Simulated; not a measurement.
# La6SbO6, a composed functional: a self-consistent calculation at fixed positions

Program: an electronic-structure code (development build), plane waves with its own PAW datasets. The cell is a crystal's, with a point defect. It was generated, and needn't be a real material.

## Input

Lengths are in Å, energies in eV and positions fractional. Keys for the starting density, mixing and convergence are left out.

```yaml
crystal:
  lattice:
    - [7.1e-05, 3.967095, 0.010558]
    - [6.699307, -1.983428, -0.002052]
    - [-1.000023, 1.955645, -10.493276]
  atoms:
    - { symbol: La, position: [0.607697, 0.790247, 0.555755] }
    - { symbol: La, position: [0.379101, 0.207338, 0.44094] }
    - { symbol: La, position: [0.627084, 0.349634, 0.106797] }
    - { symbol: La, position: [0.381896, 0.647005, 0.899431] }
    - { symbol: La, position: [0.145111, 0.094789, 0.795259] }
    - { symbol: La, position: [0.850083, 0.899062, 0.201996] }
    - { symbol: Sb, position: [0.880271, 0.441159, 0.677023] }
    - { symbol: O, position: [0.178616, 0.959936, 0.593523] }
    - { symbol: O, position: [0.81523, 0.03267, 0.409554] }
    - { symbol: O, position: [0.439065, 0.070599, 0.200926] }
    - { symbol: O, position: [0.562684, 0.929084, 0.796651] }
    - { symbol: O, position: [0.164016, 0.315147, 0.988362] }
    - { symbol: O, position: [0.837979, 0.676313, 0.008467] }
kpoints:
  mp_grid: { grid: [5, 3, 2], shift: [0.0, 0.0, 0.5] }
magnetization:
  spin_polarized: false
scf:
  occupations: { method: fermi_dirac, width: 0.0607 }
  lower_state_search: "off"
hamiltonian:
  pseudopotentials: { kind: paw }
  xc: { exchange: r2scan, correlation: pbesol }
basis:
  ecutwfc: 500
```

## Result

- Free energy: -47600.3533 eV per cell, -3661.5656 eV per atom (its zero depends on the PAW datasets)
- Energy extrapolated to zero smearing: -47600.3286 eV per cell
- Valence electrons: 117
- k-points at the start of the run: 15
- Spin: not polarised

Electrons near each atom are the smooth valence density's integral over a sphere (radii in Å: La 1.40, Sb 1.40, O 0.95). The spheres may overlap, only waves up to 11 Å⁻¹ are summed, and the values aren't ionic charges.

| Atom | Electrons |
|---|---|
| La 1 | 8.28 |
| La 2 | 8.26 |
| La 3 | 8.35 |
| La 4 | 8.39 |
| La 5 | 8.41 |
| La 6 | 8.37 |
| Sb 7 | 13.35 |
| O 8 | 5.83 |
| O 9 | 5.83 |
| O 10 | 5.82 |
| O 11 | 5.81 |
| O 12 | 5.76 |
| O 13 | 5.78 |

Long-wave Fourier components of the smooth valence density, as its integral over the cell times exp(-iG·r), in electrons:

| h k l | d, Å | Re | Im |
|---|---|---|---|
| 0 0 1 | 10.498 | 1.93 | 12.6 |
| 0 1 0 | 6.669 | 12.2 | -4.47 |
| 0 1 -1 | 5.889 | -7.83 | 12.3 |
| 0 1 1 | 5.401 | -18.4 | -8.44 |
| 0 0 2 | 5.249 | 1.17 | -9.98 |
| 0 1 -2 | 4.330 | -9.70 | -5.38 |
| 0 1 2 | 3.946 | -9.61 | 10.4 |
| 1 0 0 | 3.762 | -1.60 | 7.33 |
| 1 -1 1 | 3.757 | -1.87 | -7.12 |
| 1 -1 0 | 3.728 | 4.78 | -3.84 |
| 1 0 1 | 3.720 | 4.73 | 4.24 |
| 0 0 3 | 3.499 | -2.68 | -1.89 |
| 1 0 -1 | 3.387 | -6.42 | -9.37 |
| 1 -1 2 | 3.373 | -6.42 | 10.7 |

This state isn't known to be the ground state.
